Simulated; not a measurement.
# Ag2Si2Sr, PBE: a self-consistent calculation at fixed positions

Program: an electronic-structure code (development build), plane waves with its own PAW datasets. The cell is a known structure type with other elements put in, at an estimated volume. It was generated, and needn't be a real material.

## Input

Lengths are in Å, energies in eV and positions fractional. Keys for the starting density, mixing and convergence are left out.

```yaml
crystal:
  lattice:
    - [0.0, 4.426308, 0.0]
    - [4.426308, 0.0, 0.0]
    - [2.213154, 2.213154, -5.269415]
  atoms:
    - { symbol: Ag, position: [0.75, 0.25, 0.5] }
    - { symbol: Ag, position: [0.25, 0.75, 0.5] }
    - { symbol: Si, position: [0.379, 0.379, 0.242] }
    - { symbol: Si, position: [0.621, 0.621, 0.758] }
    - { symbol: Sr, position: [0.0, 0.0, 0.0] }
kpoints:
  mp_grid: { grid: [5, 5, 4], shift: [0.0, 0.0, 0.0] }
magnetization:
  spin_polarized: false
scf:
  occupations: { method: fermi_dirac }
  lower_state_search: "off"
hamiltonian:
  pseudopotentials: { kind: paw }
  xc: pbe
basis:
  ecutwfc: 420
```

## Result

- Free energy: -19998.3467 eV per cell, -3999.6693 eV per atom (its zero depends on the PAW datasets)
- Energy extrapolated to zero smearing: -19998.3139 eV per cell
- Valence electrons: 56
- k-points at the start of the run: 33
- Spin: not polarised

Electrons near each atom are the smooth valence density's integral over a sphere (radii in Å: Ag 1.40, Si 1.40, Sr 1.40). The spheres may overlap, only waves up to 11 Å⁻¹ are summed, and the values aren't ionic charges.

| Atom | Electrons |
|---|---|
| Ag 1 | 18.20 |
| Ag 2 | 18.20 |
| Si 3 | 3.30 |
| Si 4 | 3.30 |
| Sr 5 | 8.05 |

Long-wave Fourier components of the smooth valence density, as its integral over the cell times exp(-iG·r), in electrons:

| h k l | d, Å | Re | Im |
|---|---|---|---|
| 0 0 1 | 5.269 | -25.2 | 0.00 |
| 0 1 0 | 4.081 | 3.29 | 0.00 |
| 0 1 1 | 4.081 | 3.29 | 0.00 |
| 1 0 0 | 4.081 | 3.29 | 0.00 |
| 1 0 1 | 4.081 | 3.29 | 0.00 |
| 1 1 1 | 3.130 | -18.8 | 0.00 |
| 1 -1 0 | 3.130 | -18.8 | 0.00 |
| 0 1 2 | 2.752 | 5.13 | 0.00 |
| 0 1 -1 | 2.752 | 5.13 | 0.00 |
| 1 0 2 | 2.752 | 5.13 | 0.00 |
| 1 0 -1 | 2.752 | 5.13 | 0.00 |
| 1 1 0 | 2.691 | 27.2 | 0.00 |
| 1 1 2 | 2.691 | 27.2 | 0.00 |
| 1 -1 1 | 2.691 | 27.2 | 0.00 |

This state isn't known to be the ground state.
